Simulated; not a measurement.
# F6SnFe, a composed functional: a self-consistent calculation at fixed positions

Program: an electronic-structure code (development build), plane waves with its own PAW datasets. The cell is a crystal's, with a point defect. It was generated, and needn't be a real material.

## Input

Lengths are in Å, energies in eV and positions fractional. Keys for the starting density, mixing and convergence are left out.

```yaml
crystal:
  lattice:
    - [5.274412, -0.02516, 0.017877]
    - [-2.658995, 4.865981, 0.073902]
    - [-2.628567, 1.715467, 4.852035]
  atoms:
    - { symbol: F, position: [0.403469, 0.972072, 0.232087] }
    - { symbol: F, position: [0.019641, 0.191722, 0.266221] }
    - { symbol: F, position: [0.79447, 0.57202, 0.232812] }
    - { symbol: F, position: [0.553648, 0.995199, 0.730812] }
    - { symbol: F, position: [0.944369, 0.80013, 0.730886] }
    - { symbol: Sn, position: [0.161888, 0.411559, 0.734825] }
    - { symbol: Fe, position: [0.475224, 0.49799, 0.495064] }
    - { symbol: F, position: [0.992717, 0.012834, 0.986787] }
kpoints:
  mp_grid: { grid: [4, 4, 4], shift: [0.0, 0.5, 0.0] }
magnetization:
  spin_polarized: false
scf:
  occupations: { method: fermi_dirac, width: 0.0143 }
  lower_state_search: "off"
hamiltonian:
  pseudopotentials: { kind: paw }
  xc: { exchange: r2scan, correlation: pbesol }
total_charge: -2
basis:
  ecutwfc: 500
```

## Result

- Free energy: -15386.9750 eV per cell, -1923.3719 eV per atom (its zero depends on the PAW datasets)
- Energy extrapolated to zero smearing: -15386.9750 eV per cell
- Valence electrons: 74
- k-points at the start of the run: 32
- Spin: not polarised

Electrons near each atom are the smooth valence density's integral over a sphere (radii in Å: F 0.96, Sn 1.40, Fe 1.40). The spheres may overlap, only waves up to 11 Å⁻¹ are summed, and the values aren't ionic charges.

| Atom | Electrons |
|---|---|
| F 1 | 6.68 |
| F 2 | 6.66 |
| F 3 | 6.67 |
| F 4 | 6.68 |
| F 5 | 6.65 |
| Sn 6 | 12.15 |
| Fe 7 | 15.06 |
| F 8 | 6.75 |

Long-wave Fourier components of the smooth valence density, as its integral over the cell times exp(-iG·r), in electrons:

| h k l | d, Å | Re | Im |
|---|---|---|---|
| 0 0 1 | 4.831 | -9.12 | 4.23 |
| 0 1 0 | 4.553 | -4.51 | -1.95 |
| 1 -1 -1 | 4.443 | 3.27 | -3.37 |
| 1 0 0 | 4.427 | 1.29 | -4.59 |
| 0 1 1 | 4.098 | 15.9 | -1.70 |
| 1 -1 0 | 3.896 | 15.0 | 6.38 |
| 1 0 -1 | 3.854 | 11.5 | 0.08 |
| 1 0 1 | 2.882 | 19.6 | 4.91 |
| 1 -1 -2 | 2.873 | 20.9 | -3.65 |
| 0 1 -1 | 2.856 | 19.1 | 1.55 |
| 1 -2 -1 | 2.769 | 1.27 | 2.96 |
| 1 1 0 | 2.745 | -1.98 | -0.82 |
| 2 -1 -1 | 2.637 | 3.73 | 0.04 |
| 0 1 2 | 2.527 | -5.83 | 0.11 |

This state isn't known to be the ground state.
